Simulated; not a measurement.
# S6OsK2, r2SCAN: a self-consistent calculation at fixed positions

Program: an electronic-structure code (development build), plane waves with its own PAW datasets. The system is an isolated atom, molecule or cluster in a periodic box.

## Input

Lengths are in Å, energies in eV and positions fractional. Keys for the starting density, mixing and convergence are left out.

```yaml
crystal:
  lattice:
    - [13.641396, 0.0, 0.0]
    - [0.0, 13.107113, 0.0]
    - [0.0, 0.0, 15.07511]
  atoms:
    - { symbol: S, position: [0.571209169, 0.579619398, 0.501235807] }
    - { symbol: Os, position: [0.471531868, 0.48420289, 0.4844996] }
    - { symbol: S, position: [0.503042615, 0.42795883, 0.594985052] }
    - { symbol: S, position: [0.560614303, 0.395275517, 0.430949002] }
    - { symbol: S, position: [0.441490233, 0.539450712, 0.377665283] }
    - { symbol: S, position: [0.384817842, 0.572768512, 0.540573492] }
    - { symbol: S, position: [0.373228533, 0.388442358, 0.470104784] }
    - { symbol: K, position: [0.513621841, 0.611557642, 0.662267274] }
    - { symbol: K, position: [0.626771467, 0.548299107, 0.337732726] }
kpoints:
  mp_grid: { grid: [1, 1, 1], shift: [0.0, 0.0, 0.0] }
magnetization:
  spin_polarized: false
scf:
  occupations: { method: gaussian, width: 0.0948 }
  lower_state_search: "off"
hamiltonian:
  pseudopotentials: { kind: paw }
  xc: r2scan
basis:
  ecutwfc: 500
```

## Result

- Free energy: -19889.2032 eV per cell, -2209.9115 eV per atom (its zero depends on the PAW datasets)
- Energy extrapolated to zero smearing: -19889.0992 eV per cell
- Valence electrons: 70
- k-points at the start of the run: 1
- Spin: not polarised

Electrons near each atom are the smooth valence density's integral over a sphere (radii in Å: S 1.32, Os 1.40, K 1.40). The spheres may overlap, only waves up to 11 Å⁻¹ are summed, and the values aren't ionic charges.

| Atom | Electrons |
|---|---|
| S 1 | 6.39 |
| Os 2 | 19.27 |
| S 3 | 6.22 |
| S 4 | 6.26 |
| S 5 | 6.49 |
| S 6 | 6.29 |
| S 7 | 6.21 |
| K 8 | 8.04 |
| K 9 | 8.03 |

Long-wave Fourier components of the smooth valence density, as its integral over the cell times exp(-iG·r), in electrons:

| h k l | d, Å | Re | Im |
|---|---|---|---|
| 0 0 1 | 15.075 | -56.4 | -4.32 |
| 1 0 0 | 13.641 | -60.0 | -1.47 |
| 0 1 0 | 13.107 | -60.0 | 3.17 |
| 1 0 1 | 10.115 | 52.1 | 5.54 |
| 1 0 -1 | 10.115 | 44.8 | 2.00 |
| 0 1 1 | 9.891 | 45.6 | 5.02 |
| 0 1 -1 | 9.891 | 51.5 | -4.99 |
| 1 1 0 | 9.451 | 49.0 | -1.70 |
| 1 -1 0 | 9.451 | 54.2 | 3.88 |
| 1 1 1 | 8.008 | -40.5 | -4.76 |
| 1 1 -1 | 8.008 | -39.7 | -1.55 |
| 1 -1 1 | 8.008 | -50.2 | -6.95 |
| 1 -1 -1 | 8.008 | -37.4 | 0.58 |
| 0 0 2 | 7.538 | 27.8 | 6.39 |

This state isn't known to be the ground state.
